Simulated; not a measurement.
# Hg3S3GeLiAl, r2SCAN: a self-consistent calculation at fixed positions

Program: an electronic-structure code (development build), plane waves with its own PAW datasets. The cell is a stack of two films. It was generated, and needn't be a real material.

## Input

Lengths are in Å, energies in eV and positions fractional. Keys for the starting density, mixing and convergence are left out.

```yaml
crystal:
  lattice:
    - [4.217462, 0.02235, 0.060954]
    - [2.128087, 3.685238, -0.007008]
    - [0.202738, -0.143967, 14.003515]
  atoms:
    - { symbol: Hg, position: [0.663778, 0.079975, 0.093079] }
    - { symbol: Hg, position: [0.983656, 0.400024, 0.332373] }
    - { symbol: Hg, position: [0.330634, 0.71749, 0.568945] }
    - { symbol: S, position: [0.987108, 0.396304, 0.147041] }
    - { symbol: S, position: [0.332452, 0.723185, 0.385037] }
    - { symbol: S, position: [0.685208, 0.043338, 0.623175] }
    - { symbol: Ge, position: [0.538913, 0.118027, 0.756197] }
    - { symbol: Li, position: [0.889352, 0.401723, 0.825714] }
    - { symbol: Al, position: [0.525092, 0.110971, 0.95018] }
kpoints:
  mp_grid: { grid: [5, 5, 2], shift: [0.0, 0.0, 0.0] }
magnetization:
  spin_polarized: false
scf:
  occupations: { method: cold, width: 0.1227 }
  lower_state_search: "off"
hamiltonian:
  pseudopotentials: { kind: paw }
  xc: r2scan
basis:
  ecutwfc: 500
```

## Result

- Free energy: -49245.4211 eV per cell, -5471.7135 eV per atom (its zero depends on the PAW datasets)
- Energy extrapolated to zero smearing: -49245.4217 eV per cell
- Valence electrons: 98
- k-points at the start of the run: 26
- Spin: not polarised

Electrons near each atom are the smooth valence density's integral over a sphere (radii in Å: Hg 1.40, S 1.32, Ge 1.40, Li 1.40, Al 1.40). The spheres may overlap, only waves up to 11 Å⁻¹ are summed, and the values aren't ionic charges.

| Atom | Electrons |
|---|---|
| Hg 1 | 18.86 |
| Hg 2 | 18.60 |
| Hg 3 | 18.64 |
| S 4 | 5.34 |
| S 5 | 5.34 |
| S 6 | 5.74 |
| Ge 7 | 13.42 |
| Li 8 | 2.74 |
| Al 9 | 2.37 |

Long-wave Fourier components of the smooth valence density, as its integral over the cell times exp(-iG·r), in electrons:

| h k l | d, Å | Re | Im |
|---|---|---|---|
| 0 0 1 | 13.997 | -11.5 | -6.81 |
| 0 0 2 | 6.998 | -3.71 | -15.4 |
| 0 0 3 | 4.666 | 7.39 | -12.9 |
| 1 1 0 | 3.674 | -4.32 | 7.97 |
| 0 1 0 | 3.673 | 4.95 | -9.89 |
| 1 0 0 | 3.639 | -9.33 | 5.52 |
| 0 1 -1 | 3.571 | 22.6 | -31.8 |
| 1 1 1 | 3.567 | -22.8 | 25.8 |
| 1 0 1 | 3.553 | 2.53 | -1.00 |
| 1 1 -1 | 3.541 | -1.20 | 9.18 |
| 0 1 1 | 3.535 | 8.06 | -5.26 |
| 0 0 4 | 3.499 | -17.7 | -36.7 |
| 1 0 -1 | 3.492 | -8.63 | 43.7 |
| 0 1 -2 | 3.281 | -4.07 | 37.5 |

This state isn't known to be the ground state.
